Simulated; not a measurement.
# Ba2Sc2Ag2Te6, r2SCAN: a self-consistent calculation at fixed positions

Program: an electronic-structure code (development build), plane waves with its own PAW datasets. The cell is a known structure type with other elements put in, then strained and with its atoms displaced. It was generated, and needn't be a real material.

## Input

Lengths are in Å, energies in eV and positions fractional. Keys for the starting density, mixing and convergence are left out.

```yaml
crystal:
  lattice:
    - [4.389775, 0.014406, 0.009736]
    - [2.170988, -7.202273, 0.095219]
    - [-0.024651, 0.137886, -11.087979]
  atoms:
    - { symbol: Ba, position: [0.785619, 0.488719, 0.752795] }
    - { symbol: Ba, position: [0.286719, 0.479121, 0.25922] }
    - { symbol: Sc, position: [0.020137, 0.012677, 0.009958] }
    - { symbol: Sc, position: [0.052414, 0.979344, 0.496114] }
    - { symbol: Ag, position: [0.469136, 0.074249, 0.755305] }
    - { symbol: Ag, position: [0.500032, 0.887346, 0.250398] }
    - { symbol: Te, position: [0.40596, 0.269538, 0.987596] }
    - { symbol: Te, position: [0.632114, 0.686055, 0.465911] }
    - { symbol: Te, position: [0.611691, 0.740108, 0.043183] }
    - { symbol: Te, position: [0.383541, 0.317885, 0.533066] }
    - { symbol: Te, position: [0.100457, 0.853171, 0.763453] }
    - { symbol: Te, position: [0.936093, 0.112025, 0.274433] }
kpoints:
  mp_grid: { grid: [4, 3, 2], shift: [0.0, 0.0, 0.0] }
magnetization:
  spin_polarized: false
scf:
  occupations: { method: fermi_dirac }
  lower_state_search: "off"
hamiltonian:
  pseudopotentials: { kind: paw }
  xc: r2scan
basis:
  ecutwfc: 500
```

## Result

- Free energy: -73401.2740 eV per cell, -6116.7728 eV per atom (its zero depends on the PAW datasets)
- Energy extrapolated to zero smearing: -73401.2701 eV per cell
- Valence electrons: 176
- k-points at the start of the run: 14
- Spin: not polarised

Electrons near each atom are the smooth valence density's integral over a sphere (radii in Å: Ba 1.40, Sc 1.40, Ag 1.40, Te 1.40). The spheres may overlap, only waves up to 11 Å⁻¹ are summed, and the values aren't ionic charges.

| Atom | Electrons |
|---|---|
| Ba 1 | 7.35 |
| Ba 2 | 7.38 |
| Sc 3 | 9.40 |
| Sc 4 | 9.34 |
| Ag 5 | 18.08 |
| Ag 6 | 18.28 |
| Te 7 | 14.25 |
| Te 8 | 14.23 |
| Te 9 | 14.29 |
| Te 10 | 14.18 |
| Te 11 | 14.29 |
| Te 12 | 14.36 |

Long-wave Fourier components of the smooth valence density, as its integral over the cell times exp(-iG·r), in electrons:

| h k l | d, Å | Re | Im |
|---|---|---|---|
| 0 0 1 | 11.085 | -0.79 | -3.78 |
| 0 1 0 | 7.208 | 37.8 | 4.79 |
| 0 1 -1 | 6.113 | -0.20 | 0.32 |
| 0 1 1 | 5.975 | 16.7 | -0.89 |
| 0 0 2 | 5.543 | -5.76 | 3.15 |
| 0 1 -2 | 4.448 | -25.9 | -9.03 |
| 0 1 2 | 4.342 | -25.5 | -1.31 |
| 1 0 0 | 4.207 | -30.5 | -7.04 |
| 1 1 0 | 4.191 | -9.44 | -7.42 |
| 1 0 1 | 3.937 | 7.13 | 2.69 |
| 1 1 -1 | 3.936 | 13.3 | 4.48 |
| 1 0 -1 | 3.930 | -12.9 | -1.69 |
| 1 1 1 | 3.906 | -23.2 | -1.68 |
| 0 0 3 | 3.695 | 1.98 | -8.40 |

This state isn't known to be the ground state.
